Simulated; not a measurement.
# Ba2Si2Zn2, a composed functional: a self-consistent calculation at fixed positions

Program: an electronic-structure code (development build), plane waves with its own PAW datasets. The cell matches entry 1527803 of the Crystallography Open Database, at 0.983 times its volume per atom.

## Input

Lengths are in Å, energies in eV and positions fractional. Keys for the starting density, mixing and convergence are left out.

```yaml
crystal:
  lattice:
    - [2.181217, 3.777974, 0.0]
    - [-2.181217, 3.777974, 0.0]
    - [0.0, 0.0, 9.628776]
  atoms:
    - { symbol: Ba, position: [0.0, 0.0, 0.0] }
    - { symbol: Ba, position: [0.0, 0.0, 0.5] }
    - { symbol: Si, position: [0.3333, 0.3334, 0.25] }
    - { symbol: Si, position: [0.6666, 0.6667, 0.75] }
    - { symbol: Zn, position: [0.3333, 0.3334, 0.75] }
    - { symbol: Zn, position: [0.6666, 0.6667, 0.25] }
kpoints:
  mp_grid: { grid: [5, 5, 2], shift: [0.0, 0.0, 0.0] }
magnetization:
  spin_polarized: false
scf:
  occupations: { method: fermi_dirac }
  lower_state_search: "off"
hamiltonian:
  pseudopotentials: { kind: paw }
  xc: { exchange: r2scan, correlation: pbe }
basis:
  ecutwfc: 500
```

## Result

- Free energy: -19859.0183 eV per cell, -3309.8364 eV per atom (its zero depends on the PAW datasets)
- Energy extrapolated to zero smearing: -19858.9956 eV per cell
- Valence electrons: 52
- k-points at the start of the run: 18
- Spin: not polarised

Electrons near each atom are the smooth valence density's integral over a sphere (radii in Å: Ba 1.40, Si 1.40, Zn 1.40). The spheres may overlap, only waves up to 11 Å⁻¹ are summed, and the values aren't ionic charges.

| Atom | Electrons |
|---|---|
| Ba 1 | 7.39 |
| Ba 2 | 7.39 |
| Si 3 | 3.31 |
| Si 4 | 3.31 |
| Zn 5 | 11.35 |
| Zn 6 | 11.35 |

Long-wave Fourier components of the smooth valence density, as its integral over the cell times exp(-iG·r), in electrons:

| h k l | d, Å | Re | Im |
|---|---|---|---|
| 0 0 2 | 4.814 | -13.4 | 0.00 |
| 0 1 0 | 3.778 | -1.65 | 0.00 |
| 1 0 0 | 3.778 | -1.65 | 0.00 |
| 1 1 0 | 3.778 | -1.65 | 0.00 |
| 0 1 1 | 3.517 | 12.9 | 0.00 |
| 0 1 -1 | 3.517 | -12.9 | 0.00 |
| 1 0 1 | 3.517 | 12.9 | 0.00 |
| 1 0 -1 | 3.517 | -12.9 | 0.00 |
| 1 1 1 | 3.517 | -12.9 | 0.00 |
| 1 1 -1 | 3.517 | 12.9 | 0.00 |
| 0 1 2 | 2.972 | 16.2 | 0.00 |
| 0 1 -2 | 2.972 | 16.2 | 0.00 |
| 1 0 2 | 2.972 | 16.2 | 0.00 |
| 1 0 -2 | 2.972 | 16.2 | 0.00 |

This state isn't known to be the ground state.
